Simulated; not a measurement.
# Si2S2Hf2, PBE: a self-consistent calculation at fixed positions

Program: an electronic-structure code (development build), plane waves with its own PAW datasets. The cell is strained, with displaced atoms. It was generated, and needn't be a real material.

## Input

Lengths are in Å, energies in eV and positions fractional. Keys for the starting density, mixing and convergence are left out.

```yaml
crystal:
  lattice:
    - [3.613369, 0.021343, -0.006704]
    - [0.021343, 3.451532, 0.021421]
    - [-0.015236, 0.048684, 8.106887]
  atoms:
    - { symbol: Si, position: [0.005902, 0.013728, 0.007215] }
    - { symbol: Si, position: [0.468736, 0.465853, 0.009434] }
    - { symbol: S, position: [0.040112, 0.454411, 0.597029] }
    - { symbol: S, position: [0.473036, 0.059184, 0.418421] }
    - { symbol: Hf, position: [0.056599, 0.511234, 0.297767] }
    - { symbol: Hf, position: [0.521336, 0.898549, 0.720639] }
kpoints:
  mp_grid: { grid: [5, 5, 3], shift: [0.0, 0.0, 0.0] }
magnetization:
  spin_polarized: false
scf:
  occupations: { method: fermi_dirac, width: 0.0835 }
  lower_state_search: "off"
hamiltonian:
  pseudopotentials: { kind: paw }
  xc: pbe
basis:
  ecutwfc: 420
```

## Result

- Free energy: -34522.9856 eV per cell, -5753.8309 eV per atom (its zero depends on the PAW datasets)
- Energy extrapolated to zero smearing: -34522.9668 eV per cell
- Valence electrons: 72
- k-points at the start of the run: 38
- Spin: not polarised

Electrons near each atom are the smooth valence density's integral over a sphere (radii in Å: Si 1.40, S 1.32, Hf 1.40). The spheres may overlap, only waves up to 11 Å⁻¹ are summed, and the values aren't ionic charges.

| Atom | Electrons |
|---|---|
| Si 1 | 3.56 |
| Si 2 | 3.59 |
| S 3 | 5.65 |
| S 4 | 5.67 |
| Hf 5 | 24.15 |
| Hf 6 | 24.03 |

Long-wave Fourier components of the smooth valence density, as the integral over the cell of the density times exp(-iG·r), in electrons:

| h k l | d, Å | Re | Im |
|---|---|---|---|
| 0 0 1 | 8.106 | -13.9 | 0.75 |
| 0 0 2 | 4.053 | -28.6 | 3.43 |
| 1 0 0 | 3.613 | -1.08 | -6.05 |
| 0 1 0 | 3.451 | -3.76 | 10.0 |
| 1 0 -1 | 3.305 | 6.90 | 33.5 |
| 1 0 1 | 3.296 | -9.95 | -29.1 |
| 0 1 1 | 3.189 | -6.82 | 27.4 |
| 0 1 -1 | 3.161 | 12.0 | -29.5 |
| 1 0 -2 | 2.702 | -1.67 | -8.45 |
| 0 0 3 | 2.702 | 23.0 | -3.98 |
| 1 0 2 | 2.692 | 5.81 | 12.6 |
| 0 1 2 | 2.644 | 4.40 | -20.6 |
| 0 1 -2 | 2.612 | -1.37 | -0.44 |
| 1 1 0 | 2.511 | -29.8 | -0.56 |

This state isn't known to be the ground state.
